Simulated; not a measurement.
# Se6Cr2Ge2, r2SCAN: a self-consistent calculation at fixed positions

Program: an electronic-structure code (development build), plane waves with its own PAW datasets. The cell is a known structure type with other elements put in, then strained and with its atoms displaced. It was generated, and needn't be a real material.

## Input

Lengths are in Å, energies in eV and positions fractional. Keys for the starting density, mixing and convergence are left out.

```yaml
crystal:
  lattice:
    - [6.397598, -0.01352, -0.000915]
    - [-3.210508, 5.545859, -0.006472]
    - [-3.203618, 1.845119, 6.415978]
  atoms:
    - { symbol: Se, position: [0.857337, 0.691662, 0.71744] }
    - { symbol: Se, position: [0.28925, 0.476262, 0.750755] }
    - { symbol: Se, position: [0.54416, 0.065367, 0.770529] }
    - { symbol: Se, position: [0.082447, 0.243214, 0.264713] }
    - { symbol: Se, position: [0.672767, 0.540597, 0.226996] }
    - { symbol: Se, position: [0.477035, 0.903503, 0.289882] }
    - { symbol: Cr, position: [0.31196, 0.699361, 0.978952] }
    - { symbol: Cr, position: [0.661427, 0.35433, 0.016392] }
    - { symbol: Ge, position: [0.048294, 0.927428, 0.175403] }
    - { symbol: Ge, position: [0.942591, 0.069681, 0.810738] }
kpoints:
  mp_grid: { grid: [4, 4, 3], shift: [0.0, 0.5, 0.5] }
magnetization:
  spin_polarized: false
scf:
  occupations: { method: fermi_dirac }
  lower_state_search: "off"
hamiltonian:
  pseudopotentials: { kind: paw }
  xc: r2scan
total_charge: 2
basis:
  ecutwfc: 500
```

## Result

- Free energy: -48256.6465 eV per cell, -4825.6647 eV per atom (its zero depends on the PAW datasets)
- Energy extrapolated to zero smearing: -48256.4487 eV per cell
- Valence electrons: 150
- k-points at the start of the run: 24
- Spin: not polarised

Electrons near each atom are the smooth valence density's integral over a sphere (radii in Å: Se 1.40, Cr 1.40, Ge 1.40). The spheres may overlap, only waves up to 11 Å⁻¹ are summed, and the values aren't ionic charges.

| Atom | Electrons |
|---|---|
| Se 1 | 14.80 |
| Se 2 | 14.87 |
| Se 3 | 14.95 |
| Se 4 | 14.88 |
| Se 5 | 14.97 |
| Se 6 | 14.75 |
| Cr 7 | 13.00 |
| Cr 8 | 13.04 |
| Ge 9 | 13.01 |
| Ge 10 | 12.90 |

Long-wave Fourier components of the smooth valence density, as its integral over the cell times exp(-iG·r), in electrons:

| h k l | d, Å | Re | Im |
|---|---|---|---|
| 0 0 1 | 6.418 | 31.4 | 1.02 |
| 1 -1 -1 | 5.332 | 3.74 | 0.98 |
| 0 1 0 | 5.327 | 3.29 | 4.94 |
| 1 0 0 | 5.313 | -4.32 | 4.28 |
| 1 -1 0 | 4.810 | 6.67 | 3.51 |
| 1 0 -1 | 4.798 | -1.23 | 0.47 |
| 0 1 1 | 4.796 | -4.89 | -4.65 |
| 0 1 -1 | 3.638 | -2.78 | 2.13 |
| 1 -1 -2 | 3.635 | 1.55 | 3.76 |
| 1 0 1 | 3.628 | -4.83 | 0.11 |
| 0 0 2 | 3.209 | -58.3 | 2.22 |
| 1 -2 -1 | 3.204 | 0.10 | 6.87 |
| 2 -1 -1 | 3.199 | 12.0 | 1.19 |
| 1 1 0 | 3.192 | 9.75 | -7.82 |

This state isn't known to be the ground state.
